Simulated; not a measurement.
# InH3C3O3, BLYP: a self-consistent calculation at fixed positions

Program: an electronic-structure code (development build), plane waves with its own PAW datasets. The system is an isolated atom, molecule or cluster in a periodic box.

## Input

Lengths are in Å, energies in eV and positions fractional. Keys for the starting density, mixing and convergence are left out.

```yaml
crystal:
  lattice:
    - [18.39497, 0.0, 0.0]
    - [0.0, 18.39497, 0.0]
    - [0.0, 0.0, 18.39497]
  atoms:
    - { symbol: In, position: [0.5, 0.5, 0.5] }
    - { symbol: H, position: [0.592252078, 0.5, 0.5] }
    - { symbol: H, position: [0.5, 0.592252078, 0.5] }
    - { symbol: H, position: [0.407747922, 0.5, 0.5] }
    - { symbol: C, position: [0.5, 0.382496053, 0.5] }
    - { symbol: O, position: [0.5, 0.319978961, 0.5] }
    - { symbol: C, position: [0.5, 0.5, 0.617503947] }
    - { symbol: O, position: [0.5, 0.5, 0.680021039] }
    - { symbol: C, position: [0.5, 0.5, 0.382496053] }
    - { symbol: O, position: [0.5, 0.5, 0.319978961] }
kpoints:
  mp_grid: { grid: [1, 1, 1], shift: [0.0, 0.0, 0.0] }
magnetization:
  spin_polarized: false
scf:
  occupations: { method: fermi_dirac }
  lower_state_search: "off"
hamiltonian:
  pseudopotentials: { kind: paw }
  xc: blyp
basis:
  ecutwfc: 420
```

## Result

- Free energy: -8115.5848 eV per cell, -811.5585 eV per atom (its zero depends on the PAW datasets)
- Energy extrapolated to zero smearing: -8115.5420 eV per cell
- Valence electrons: 46
- k-points at the start of the run: 1
- Spin: not polarised

Electrons near each atom are the smooth valence density's integral over a sphere (radii in Å: In 1.40, H 0.66, C 1.06, O 0.95). The spheres may overlap, only waves up to 11 Å⁻¹ are summed, and the values aren't ionic charges.

| Atom | Electrons |
|---|---|
| In 1 | 12.13 |
| H 2 | 0.68 |
| H 3 | 0.67 |
| H 4 | 0.68 |
| C 5 | 4.76 |
| O 6 | 5.93 |
| C 7 | 4.75 |
| O 8 | 5.94 |
| C 9 | 4.75 |
| O 10 | 5.94 |

Long-wave Fourier components of the smooth valence density, as its integral over the cell times exp(-iG·r), in electrons:

| h k l | d, Å | Re | Im |
|---|---|---|---|
| 0 0 1 | 18.395 | -36.5 | 0.00 |
| 0 1 0 | 18.395 | -40.7 | -7.30 |
| 1 0 0 | 18.395 | -45.0 | 0.00 |
| 0 1 1 | 13.007 | 31.4 | 7.21 |
| 0 1 -1 | 13.007 | 31.4 | 7.21 |
| 1 0 1 | 13.007 | 35.6 | 0.00 |
| 1 0 -1 | 13.007 | 35.6 | 0.00 |
| 1 1 0 | 13.007 | 39.8 | 7.21 |
| 1 -1 0 | 13.007 | 39.8 | -7.21 |
| 1 1 1 | 10.620 | -30.6 | -7.13 |
| 1 1 -1 | 10.620 | -30.6 | -7.13 |
| 1 -1 1 | 10.620 | -30.6 | 7.13 |
| 1 -1 -1 | 10.620 | -30.6 | 7.13 |
| 0 0 2 | 9.197 | 18.0 | 0.00 |

This state isn't known to be the ground state.
